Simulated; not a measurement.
# O8Cs4As2Lu2, r2SCAN: a self-consistent calculation at fixed positions

Program: an electronic-structure code (development build), plane waves with its own PAW datasets. The cell is a known structure type with other elements put in, at an estimated volume. It was generated, and needn't be a real material.

## Input

Lengths are in Å, energies in eV and positions fractional. Keys for the starting density, mixing and convergence are left out.

```yaml
crystal:
  lattice:
    - [6.14559, 0.0, 0.0]
    - [3.072795, -6.303249, 0.0]
    - [0.0, 0.0, -8.44658]
  atoms:
    - { symbol: O, position: [0.3648, 0.2704, 0.3687] }
    - { symbol: O, position: [0.6352, 0.7296, 0.8687] }
    - { symbol: Cs, position: [0.3953, 0.2094, 0.0] }
    - { symbol: Cs, position: [0.6047, 0.7906, 0.5] }
    - { symbol: O, position: [0.1687, 0.6626, 0.5136] }
    - { symbol: O, position: [0.8313, 0.3374, 0.0136] }
    - { symbol: As, position: [0.3031, 0.3938, 0.5543] }
    - { symbol: As, position: [0.6969, 0.6062, 0.0543] }
    - { symbol: Lu, position: [0.7932, 0.4136, 0.7661] }
    - { symbol: Lu, position: [0.2068, 0.5864, 0.2661] }
    - { symbol: O, position: [0.1039, 0.3212, 0.6587] }
    - { symbol: O, position: [0.8961, 0.6788, 0.1587] }
    - { symbol: O, position: [0.5749, 0.3212, 0.6587] }
    - { symbol: O, position: [0.4251, 0.6788, 0.1587] }
    - { symbol: Cs, position: [0.9357, 0.1286, 0.3484] }
    - { symbol: Cs, position: [0.0643, 0.8714, 0.8484] }
kpoints:
  mp_grid: { grid: [3, 3, 2], shift: [0.0, 0.0, 0.5] }
magnetization:
  spin_polarized: false
scf:
  occupations: { method: fermi_dirac, width: 0.0223 }
  lower_state_search: "off"
hamiltonian:
  pseudopotentials: { kind: paw }
  xc: r2scan
basis:
  ecutwfc: 500
```

## Result

- Free energy: -66512.9619 eV per cell, -4157.0601 eV per atom (its zero depends on the PAW datasets)
- Energy extrapolated to zero smearing: -66512.9619 eV per cell
- Valence electrons: 164
- k-points at the start of the run: 4
- Spin: not polarised

Electrons near each atom are the smooth valence density's integral over a sphere (radii in Å: O 0.95, Cs 1.40, As 1.40, Lu 1.40). The spheres may overlap, only waves up to 11 Å⁻¹ are summed, and the values aren't ionic charges.

| Atom | Electrons |
|---|---|
| O 1 | 5.78 |
| O 2 | 5.78 |
| Cs 3 | 6.72 |
| Cs 4 | 6.72 |
| O 5 | 5.80 |
| O 6 | 5.80 |
| As 7 | 16.30 |
| As 8 | 16.30 |
| Lu 9 | 23.70 |
| Lu 10 | 23.70 |
| O 11 | 5.86 |
| O 12 | 5.86 |
| O 13 | 5.86 |
| O 14 | 5.86 |
| Cs 15 | 6.71 |
| Cs 16 | 6.71 |

Long-wave Fourier components of the smooth valence density, as its integral over the cell times exp(-iG·r), in electrons:

| h k l | d, Å | Re | Im |
|---|---|---|---|
| 0 1 0 | 6.303 | -64.0 | 0.00 |
| 1 0 0 | 5.524 | 1.89 | 0.00 |
| 1 1 0 | 5.524 | 1.89 | 0.00 |
| 0 1 1 | 5.052 | 28.2 | 14.9 |
| 0 1 -1 | 5.052 | -28.2 | 14.9 |
| 1 0 1 | 4.623 | -32.5 | 32.5 |
| 1 0 -1 | 4.623 | 32.5 | 32.5 |
| 1 1 1 | 4.623 | 32.5 | -32.5 |
| 1 1 -1 | 4.623 | -32.5 | -32.5 |
| 0 0 2 | 4.223 | -14.0 | -7.87 |
| 0 1 2 | 3.509 | 17.1 | 16.9 |
| 0 1 -2 | 3.509 | 17.1 | -16.9 |
| 1 2 0 | 3.469 | -3.27 | 0.00 |
| 1 -1 0 | 3.469 | -3.27 | 0.00 |

This state isn't known to be the ground state.
